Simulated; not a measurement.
# HfF6Rb2, r2SCAN: a self-consistent calculation at fixed positions

Program: an electronic-structure code (development build), plane waves with its own PAW datasets. The cell is strained, with displaced atoms. It was generated, and needn't be a real material.

## Input

Lengths are in Å, energies in eV and positions fractional. Keys for the starting density, mixing and convergence are left out.

```yaml
crystal:
  lattice:
    - [6.28365, -0.052909, 0.057413]
    - [-3.187646, 5.497184, -0.020164]
    - [0.045067, 0.007743, 4.744744]
  atoms:
    - { symbol: Hf, position: [0.009373, 0.012061, 0.997766] }
    - { symbol: F, position: [0.177283, 0.770228, 0.158643] }
    - { symbol: F, position: [0.196108, 0.368432, 0.246399] }
    - { symbol: F, position: [0.663853, 0.819308, 0.223401] }
    - { symbol: F, position: [0.842061, 0.151711, 0.756422] }
    - { symbol: F, position: [0.320189, 0.174641, 0.867806] }
    - { symbol: F, position: [0.833515, 0.676971, 0.805384] }
    - { symbol: Rb, position: [0.241951, 0.61373, 0.652964] }
    - { symbol: Rb, position: [0.699627, 0.388791, 0.30158] }
kpoints:
  mp_grid: { grid: [4, 4, 4], shift: [0.5, 0.0, 0.0] }
magnetization:
  spin_polarized: false
scf:
  occupations: { method: fermi_dirac }
  lower_state_search: "off"
hamiltonian:
  pseudopotentials: { kind: paw }
  xc: r2scan
basis:
  ecutwfc: 500
```

## Result

- Free energy: -27160.5294 eV per cell, -3017.8366 eV per atom (its zero depends on the PAW datasets)
- Energy extrapolated to zero smearing: -27160.5294 eV per cell
- Valence electrons: 86
- k-points at the start of the run: 32
- Spin: not polarised

Electrons near each atom are the smooth valence density's integral over a sphere (radii in Å: Hf 1.40, F 0.96, Rb 1.40). The spheres may overlap, only waves up to 11 Å⁻¹ are summed, and the values aren't ionic charges.

| Atom | Electrons |
|---|---|
| Hf 1 | 24.35 |
| F 2 | 6.71 |
| F 3 | 6.72 |
| F 4 | 6.71 |
| F 5 | 6.73 |
| F 6 | 6.88 |
| F 7 | 6.75 |
| Rb 8 | 7.52 |
| Rb 9 | 7.47 |

Long-wave Fourier components of the smooth valence density, as its integral over the cell times exp(-iG·r), in electrons:

| h k l | d, Å | Re | Im |
|---|---|---|---|
| 1 -1 0 | 5.488 | 21.4 | 2.22 |
| 0 1 0 | 5.470 | 14.7 | 0.97 |
| 1 0 0 | 5.409 | 26.1 | -2.87 |
| 0 0 1 | 4.744 | 27.3 | -1.61 |
| 1 -1 1 | 3.615 | 25.7 | -4.98 |
| 1 0 1 | 3.598 | 17.6 | 1.40 |
| 0 1 1 | 3.590 | 28.2 | 4.54 |
| 0 1 -1 | 3.578 | 20.4 | -4.87 |
| 1 -1 -1 | 3.563 | 20.4 | -6.70 |
| 1 0 -1 | 3.535 | 21.9 | -8.68 |
| 1 -2 0 | 3.177 | 16.9 | 7.08 |
| 2 -1 0 | 3.141 | 14.8 | 4.88 |
| 1 1 0 | 3.131 | 12.8 | 2.71 |
| 2 -2 0 | 2.744 | 3.42 | 0.11 |

This state isn't known to be the ground state.
